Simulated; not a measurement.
# Li16Pb8Cd8, a composed functional: a self-consistent calculation at fixed positions

Program: an electronic-structure code (development build), plane waves with its own PAW datasets. The cell is a crystal's, with a point defect. It was generated, and needn't be a real material.

## Input

Lengths are in Å, energies in eV and positions fractional. Keys for the starting density, mixing and convergence are left out.

```yaml
crystal:
  lattice:
    - [0.111516, 6.628552, 6.701891]
    - [7.026286, 6.978236, -0.238169]
    - [-3.493682, 7.07786, -3.856012]
  atoms:
    - { symbol: Li, position: [0.191118, 0.187549, 0.876209] }
    - { symbol: Li, position: [0.670884, 0.19444, 0.872109] }
    - { symbol: Li, position: [0.675751, 0.689121, 0.866087] }
    - { symbol: Li, position: [0.921409, 0.94374, 0.362111] }
    - { symbol: Li, position: [0.189607, 0.687471, 0.887053] }
    - { symbol: Li, position: [0.438831, 0.959599, 0.375498] }
    - { symbol: Li, position: [0.434354, 0.436639, 0.371918] }
    - { symbol: Li, position: [0.945729, 0.44806, 0.352829] }
    - { symbol: Pb, position: [0.983156, 0.007148, 0.013314] }
    - { symbol: Pb, position: [0.489486, 0.997969, 0.016933] }
    - { symbol: Pb, position: [0.489295, 0.505088, 0.030545] }
    - { symbol: Pb, position: [0.744084, 0.769004, 0.476139] }
    - { symbol: Pb, position: [0.014022, 0.488281, 0.980966] }
    - { symbol: Pb, position: [0.269573, 0.73507, 0.501731] }
    - { symbol: Pb, position: [0.257805, 0.243236, 0.514272] }
    - { symbol: Pb, position: [0.776557, 0.220517, 0.528304] }
    - { symbol: Cd, position: [0.585375, 0.558656, 0.62824] }
    - { symbol: Cd, position: [0.08632, 0.584307, 0.598798] }
    - { symbol: Cd, position: [0.075019, 0.049934, 0.642801] }
    - { symbol: Cd, position: [0.315171, 0.299823, 0.12498] }
    - { symbol: Cd, position: [0.557822, 0.061203, 0.634693] }
    - { symbol: Cd, position: [0.798015, 0.297707, 0.116451] }
    - { symbol: Cd, position: [0.788821, 0.823431, 0.125372] }
    - { symbol: Li, position: [0.326509, 0.80076, 0.116603] }
    - { symbol: Li, position: [0.39419, 0.377283, 0.727361] }
    - { symbol: Li, position: [0.853751, 0.383054, 0.766371] }
    - { symbol: Li, position: [0.893817, 0.873322, 0.762575] }
    - { symbol: Li, position: [0.130791, 0.104228, 0.290759] }
    - { symbol: Li, position: [0.363367, 0.846089, 0.740537] }
    - { symbol: Li, position: [0.622968, 0.129744, 0.239772] }
    - { symbol: Cd, position: [0.643161, 0.623835, 0.26145] }
    - { symbol: Li, position: [0.115734, 0.627463, 0.2663] }
kpoints:
  mp_grid: { grid: [3, 2, 2], shift: [0.0, 0.5, 0.0] }
magnetization:
  spin_polarized: false
scf:
  occupations: { method: cold, width: 0.0325 }
  lower_state_search: "off"
hamiltonian:
  pseudopotentials: { kind: paw }
  xc: { exchange: pbe, correlation: lyp }
basis:
  ecutwfc: 420
```

## Result

- Free energy: -164417.1257 eV per cell, -5138.0352 eV per atom (its zero depends on the PAW datasets)
- Energy extrapolated to zero smearing: -164417.1260 eV per cell
- Valence electrons: 320
- k-points at the start of the run: 6
- Spin: not polarised

Electrons near each atom are the smooth valence density's integral over a sphere (radii in Å: Li 1.40, Pb 1.40, Cd 1.40). The spheres may overlap, only waves up to 11 Å⁻¹ are summed, and the values aren't ionic charges.

| Atom | Electrons |
|---|---|
| Li 1 | 2.55 |
| Li 2 | 2.59 |
| Li 3 | 2.50 |
| Li 4 | 2.59 |
| Li 5 | 2.56 |
| Li 6 | 2.63 |
| Li 7 | 2.57 |
| Li 8 | 2.54 |
| Pb 9 | 12.15 |
| Pb 10 | 12.17 |
| Pb 11 | 12.17 |
| Pb 12 | 12.16 |
| Pb 13 | 12.11 |
| Pb 14 | 12.18 |
| Pb 15 | 12.15 |
| Pb 16 | 12.14 |
| Cd 17 | 18.80 |
| Cd 18 | 18.82 |
| Cd 19 | 18.84 |
| Cd 20 | 18.78 |
| Cd 21 | 18.78 |
| Cd 22 | 18.81 |
| Cd 23 | 18.85 |
| Li 24 | 2.62 |
| Li 25 | 2.52 |
| Li 26 | 2.53 |
| Li 27 | 2.51 |
| Li 28 | 2.47 |
| Li 29 | 2.56 |
| Li 30 | 2.59 |
| Cd 31 | 18.78 |
| Li 32 | 2.49 |

Long-wave Fourier components of the smooth valence density, as its integral over the cell times exp(-iG·r), in electrons:

| h k l | d, Å | Re | Im |
|---|---|---|---|
| 0 1 0 | 8.467 | -9.13 | -2.23 |
| 0 0 1 | 8.323 | -11.7 | -5.88 |
| 1 0 0 | 8.169 | -10.6 | 25.8 |
| 1 1 0 | 7.898 | -9.67 | -0.57 |
| 1 1 1 | 6.920 | -10.7 | 19.8 |
| 0 1 1 | 6.662 | 3.04 | -2.11 |
| 1 0 1 | 6.239 | 26.3 | 22.7 |
| 1 0 -1 | 5.493 | -21.7 | 2.98 |
| 0 1 -1 | 5.404 | -5.25 | -31.6 |
| 1 1 -1 | 4.997 | -2.02 | -8.65 |
| 1 -1 0 | 4.889 | 28.9 | 3.77 |
| 1 2 1 | 4.769 | -3.89 | -5.77 |
| 1 2 0 | 4.715 | -5.76 | 2.01 |
| 2 1 0 | 4.560 | 35.2 | 19.8 |

This state isn't known to be the ground state.
